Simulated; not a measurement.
# Zn4S4, PBE: a self-consistent calculation at fixed positions

Program: an electronic-structure code (development build), plane waves with its own PAW datasets. The cell is strained, with displaced atoms. It was generated, and needn't be a real material.

## Input

Lengths are in Å, energies in eV and positions fractional. Keys for the starting density, mixing and convergence are left out.

```yaml
crystal:
  lattice:
    - [5.74303, 3.351487, -0.168645]
    - [-1.91394, 3.350789, 0.047193]
    - [1.738012, 3.338357, 6.277106]
  atoms:
    - { symbol: Zn, position: [0.17052, 0.476611, 0.989061] }
    - { symbol: Zn, position: [0.671668, 0.009199, 0.998168] }
    - { symbol: Zn, position: [0.088819, 0.777429, 0.496478] }
    - { symbol: Zn, position: [0.57725, 0.222303, 0.501965] }
    - { symbol: S, position: [0.465094, 0.793277, 0.413521] }
    - { symbol: S, position: [0.985457, 0.31497, 0.375291] }
    - { symbol: S, position: [0.378943, 0.083636, 0.877206] }
    - { symbol: S, position: [0.884229, 0.57558, 0.872847] }
kpoints:
  mp_grid: { grid: [3, 5, 3], shift: [0.5, 0.0, 0.5] }
magnetization:
  spin_polarized: false
scf:
  occupations: { method: fermi_dirac }
  lower_state_search: "off"
hamiltonian:
  pseudopotentials: { kind: paw }
  xc: pbe
basis:
  ecutwfc: 420
```

## Result

- Free energy: -16890.3339 eV per cell, -2111.2917 eV per atom (its zero depends on the PAW datasets)
- Energy extrapolated to zero smearing: -16890.3339 eV per cell
- Valence electrons: 72
- k-points at the start of the run: 23
- Spin: not polarised

Electrons near each atom are the smooth valence density's integral over a sphere (radii in Å: Zn 1.40, S 1.32). The spheres may overlap, only waves up to 11 Å⁻¹ are summed, and the values aren't ionic charges.

| Atom | Electrons |
|---|---|
| Zn 1 | 11.46 |
| Zn 2 | 11.26 |
| Zn 3 | 11.47 |
| Zn 4 | 11.50 |
| S 5 | 5.49 |
| S 6 | 5.42 |
| S 7 | 5.49 |
| S 8 | 5.43 |

Long-wave Fourier components of the smooth valence density, as its integral over the cell times exp(-iG·r), in electrons:

| h k l | d, Å | Re | Im |
|---|---|---|---|
| 0 0 1 | 6.330 | -0.79 | 1.72 |
| 1 0 0 | 6.009 | -0.11 | -1.40 |
| 1 0 1 | 5.763 | 1.20 | 0.29 |
| 0 1 1 | 3.716 | -2.95 | -2.84 |
| 0 1 0 | 3.665 | 2.74 | -1.89 |
| 1 0 -1 | 3.647 | 0.69 | 1.56 |
| 1 0 2 | 3.483 | -0.29 | 0.62 |
| 1 1 1 | 3.351 | -24.4 | -0.24 |
| 2 0 1 | 3.321 | -25.6 | -0.34 |
| 1 -1 0 | 3.321 | -21.4 | 0.22 |
| 0 0 2 | 3.165 | 35.8 | 12.8 |
| 2 0 0 | 3.004 | 4.70 | -21.6 |
| 1 -1 -1 | 2.999 | -3.92 | 22.1 |
| 1 1 0 | 2.966 | -6.40 | 22.1 |

This state isn't known to be the ground state.
